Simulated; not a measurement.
# KPd2Na2H6, PBE: a self-consistent calculation at fixed positions

Program: an electronic-structure code (development build), plane waves with its own PAW datasets. The cell is a crystal's, with a point defect. It was generated, and needn't be a real material.

## Input

Lengths are in Å, energies in eV and positions fractional. Keys for the starting density, mixing and convergence are left out.

```yaml
crystal:
  lattice:
    - [3.001596, 5.170338, -0.029125]
    - [-2.976138, 5.15564, 0.017275]
    - [-0.046499, -0.006856, 6.016515]
  atoms:
    - { symbol: K, position: [0.325377, 0.33683, 0.757985] }
    - { symbol: Pd, position: [0.341227, 0.332339, 0.256163] }
    - { symbol: Pd, position: [0.660346, 0.668809, 0.746036] }
    - { symbol: Na, position: [0.996455, 0.99887, 0.994779] }
    - { symbol: Na, position: [0.004243, 0.991326, 0.504082] }
    - { symbol: H, position: [0.148994, 0.16958, 0.241354] }
    - { symbol: H, position: [0.822072, 0.318627, 0.750258] }
    - { symbol: H, position: [0.686744, 0.146318, 0.250839] }
    - { symbol: H, position: [0.841432, 0.855789, 0.75191] }
    - { symbol: H, position: [0.154258, 0.694323, 0.255303] }
    - { symbol: H, position: [0.308123, 0.84668, 0.743969] }
kpoints:
  mp_grid: { grid: [4, 4, 3], shift: [0.5, 0.5, 0.5] }
magnetization:
  spin_polarized: false
scf:
  occupations: { method: fermi_dirac, width: 0.0105 }
  lower_state_search: "off"
hamiltonian:
  pseudopotentials: { kind: paw }
  xc: pbe
total_charge: -2
basis:
  ecutwfc: 420
```

## Result

- Free energy: -18542.4531 eV per cell, -1685.6776 eV per atom (its zero depends on the PAW datasets)
- Energy extrapolated to zero smearing: -18542.4512 eV per cell
- Valence electrons: 71
- k-points at the start of the run: 24
- Spin: not polarised

Electrons near each atom are the smooth valence density's integral over a sphere (radii in Å: K 1.40, Pd 1.40, Na 1.40, H 0.66). The spheres may overlap, only waves up to 11 Å⁻¹ are summed, and the values aren't ionic charges.

| Atom | Electrons |
|---|---|
| K 1 | 7.93 |
| Pd 2 | 17.33 |
| Pd 3 | 17.31 |
| Na 4 | 8.42 |
| Na 5 | 8.42 |
| H 6 | 0.64 |
| H 7 | 0.66 |
| H 8 | 0.65 |
| H 9 | 0.65 |
| H 10 | 0.64 |
| H 11 | 0.66 |

Long-wave Fourier components of the smooth valence density, as its integral over the cell times exp(-iG·r), in electrons:

| h k l | d, Å | Re | Im |
|---|---|---|---|
| 0 0 1 | 6.016 | -0.66 | 7.91 |
| 1 0 0 | 5.184 | -2.90 | -6.08 |
| 1 1 0 | 5.163 | -1.11 | 6.65 |
| 0 1 0 | 5.162 | -1.77 | -5.45 |
| 1 0 -1 | 3.956 | 19.6 | 2.65 |
| 0 1 1 | 3.942 | -19.9 | -3.19 |
| 1 1 -1 | 3.922 | -20.3 | 2.86 |
| 1 1 1 | 3.914 | 20.6 | -2.73 |
| 1 0 1 | 3.899 | -18.8 | -2.10 |
| 0 1 -1 | 3.894 | 20.4 | 2.10 |
| 0 0 2 | 3.008 | -19.5 | 0.86 |
| 2 1 0 | 2.989 | 39.9 | 0.56 |
| 1 -1 0 | 2.989 | 40.0 | -0.13 |
| 1 2 0 | 2.977 | 39.9 | 0.86 |

This state isn't known to be the ground state.
